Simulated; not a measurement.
# Au2Se8Cu2, PBE: a self-consistent calculation at fixed positions

Program: an electronic-structure code (development build), plane waves with its own PAW datasets. The cell is strained, with displaced atoms. It was generated, and needn't be a real material.

## Input

Lengths are in Å, energies in eV and positions fractional. Keys for the starting density, mixing and convergence are left out.

```yaml
crystal:
  lattice:
    - [4.457135, 0.05802, -0.042605]
    - [0.100064, 7.663418, 0.014491]
    - [-0.565376, 0.009411, 8.163264]
  atoms:
    - { symbol: Au, position: [0.530147, 0.98026, 0.000159] }
    - { symbol: Au, position: [0.457383, 0.494042, 0.986165] }
    - { symbol: Se, position: [0.142325, 0.215229, 0.666203] }
    - { symbol: Se, position: [0.927059, 0.741607, 0.367439] }
    - { symbol: Se, position: [0.462638, 0.017989, 0.669238] }
    - { symbol: Se, position: [0.527851, 0.542205, 0.301482] }
    - { symbol: Se, position: [0.556978, 0.0201, 0.256072] }
    - { symbol: Se, position: [0.357674, 0.492388, 0.65924] }
    - { symbol: Cu, position: [0.960652, 0.229774, 0.334703] }
    - { symbol: Cu, position: [0.980074, 0.740299, 0.675772] }
    - { symbol: Se, position: [0.187789, 0.27053, 0.100167] }
    - { symbol: Se, position: [0.833279, 0.720266, 0.916133] }
kpoints:
  mp_grid: { grid: [4, 3, 3], shift: [0.5, 0.0, 0.5] }
magnetization:
  spin_polarized: false
scf:
  occupations: { method: fermi_dirac }
  lower_state_search: "off"
hamiltonian:
  pseudopotentials: { kind: paw }
  xc: pbe
basis:
  ecutwfc: 420
```

## Result

- Free energy: -83298.4913 eV per cell, -6941.5409 eV per atom (its zero depends on the PAW datasets)
- Energy extrapolated to zero smearing: -83298.4519 eV per cell
- Valence electrons: 204
- k-points at the start of the run: 18
- Spin: not polarised

Electrons near each atom are the smooth valence density's integral over a sphere (radii in Å: Au 1.40, Se 1.40, Cu 1.40). The spheres may overlap, only waves up to 11 Å⁻¹ are summed, and the values aren't ionic charges.

| Atom | Electrons |
|---|---|
| Au 1 | 18.14 |
| Au 2 | 17.93 |
| Se 3 | 15.35 |
| Se 4 | 14.90 |
| Se 5 | 15.30 |
| Se 6 | 14.89 |
| Se 7 | 15.42 |
| Se 8 | 14.97 |
| Cu 9 | 18.40 |
| Cu 10 | 18.68 |
| Se 11 | 15.16 |
| Se 12 | 15.23 |

Long-wave Fourier components of the smooth valence density, as its integral over the cell times exp(-iG·r), in electrons:

| h k l | d, Å | Re | Im |
|---|---|---|---|
| 0 0 1 | 8.157 | 4.57 | -0.84 |
| 0 1 0 | 7.661 | -0.86 | 1.49 |
| 0 1 1 | 5.596 | -20.4 | -1.56 |
| 0 1 -1 | 5.573 | 18.7 | 2.58 |
| 1 0 0 | 4.442 | -11.2 | -6.46 |
| 0 0 2 | 4.079 | -21.1 | -9.52 |
| 1 0 -1 | 4.037 | -50.0 | -1.58 |
| 1 1 0 | 3.888 | -40.0 | 17.1 |
| 0 2 0 | 3.831 | -3.98 | -20.3 |
| 1 -1 0 | 3.800 | 32.1 | 8.47 |
| 1 0 1 | 3.779 | -10.5 | 7.49 |
| 0 1 2 | 3.607 | -27.9 | -2.34 |
| 1 1 -1 | 3.604 | 6.03 | 12.5 |
| 0 1 -2 | 3.594 | 13.9 | 14.7 |

This state isn't known to be the ground state.
